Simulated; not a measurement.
# Os2P2S6, HSE06: a self-consistent calculation at fixed positions

Program: an electronic-structure code (development build), plane waves with its own PAW datasets. The cell is a known structure type with other elements put in, at an estimated volume. It was generated, and needn't be a real material.

## Input

Lengths are in Å, energies in eV and positions fractional. Keys for the starting density, mixing and convergence are left out.

```yaml
crystal:
  lattice:
    - [5.589307, 3.523361, 0.0]
    - [5.589307, -3.523361, 0.0]
    - [3.817308, 0.0, -5.337528]
  atoms:
    - { symbol: Os, position: [0.2407, 0.7593, 0.0] }
    - { symbol: Os, position: [0.7593, 0.2407, 0.0] }
    - { symbol: P, position: [0.1539, 0.1539, 0.4194] }
    - { symbol: P, position: [0.8461, 0.8461, 0.5806] }
    - { symbol: S, position: [0.7788, 0.2212, 0.5] }
    - { symbol: S, position: [0.2212, 0.7788, 0.5] }
    - { symbol: S, position: [0.1978, 0.1978, 0.6739] }
    - { symbol: S, position: [0.8022, 0.8022, 0.3261] }
    - { symbol: S, position: [0.3192, 0.3192, 0.0615] }
    - { symbol: S, position: [0.6808, 0.6808, 0.9385] }
kpoints:
  mp_grid: { grid: [2, 2, 2], shift: [0, 0, 0] }
magnetization:
  spin_polarized: false
scf:
  occupations: { method: cold, width: 0.13 }
hamiltonian:
  pseudopotentials: { kind: paw }
  xc: hse06
basis:
  ecutwfc: 420
```

## Result

The hybrid ran on the mesh above. Its free energy and density were then corrected to a 3×3×4 mesh, by adding the change that a PBE run showed between the two meshes.

- Free energy: -29692.0976 eV per cell, -2969.2098 eV per atom (its zero depends on the PAW datasets)
- Valence electrons: 78
- k-points at the start of the run: 6
- Spin: not polarised

Electrons near each atom are the smooth valence density's integral over a sphere (radii in Å: Os 1.40, P 1.39, S 1.32). The spheres may overlap, only waves up to 11 Å⁻¹ are summed, and the values aren't ionic charges.

| Atom | Electrons |
|---|---|
| Os 1 | 14.45 |
| Os 2 | 14.45 |
| P 3 | 5.54 |
| P 4 | 5.54 |
| S 5 | 5.41 |
| S 6 | 5.41 |
| S 7 | 5.49 |
| S 8 | 5.49 |
| S 9 | 5.53 |
| S 10 | 5.53 |

Long-wave Fourier components of the smooth valence density, as its integral over the cell times exp(-iG·r), in electrons:

| h k l | d, Å | Re | Im |
|---|---|---|---|
| 0 1 0 | 5.570 | 6.36 | 0.00 |
| 1 0 0 | 5.570 | 6.36 | 0.00 |
| 0 0 1 | 5.338 | 15.6 | 0.00 |
| 1 1 1 | 5.305 | 21.8 | 0.00 |
| 0 1 1 | 4.802 | -6.09 | 0.00 |
| 1 0 1 | 4.802 | -6.09 | 0.00 |
| 1 1 0 | 4.546 | 18.8 | 0.00 |
| 1 -1 0 | 3.523 | -9.58 | 0.00 |
| 0 1 -1 | 3.309 | -6.34 | 0.00 |
| 1 0 -1 | 3.309 | -6.34 | 0.00 |
| 1 2 1 | 3.294 | 8.14 | 0.00 |
| 2 1 1 | 3.294 | 8.14 | 0.00 |
| 1 1 2 | 3.281 | 27.8 | 0.00 |
| 1 -1 1 | 2.941 | -13.7 | 0.00 |

This state isn't known to be the ground state.
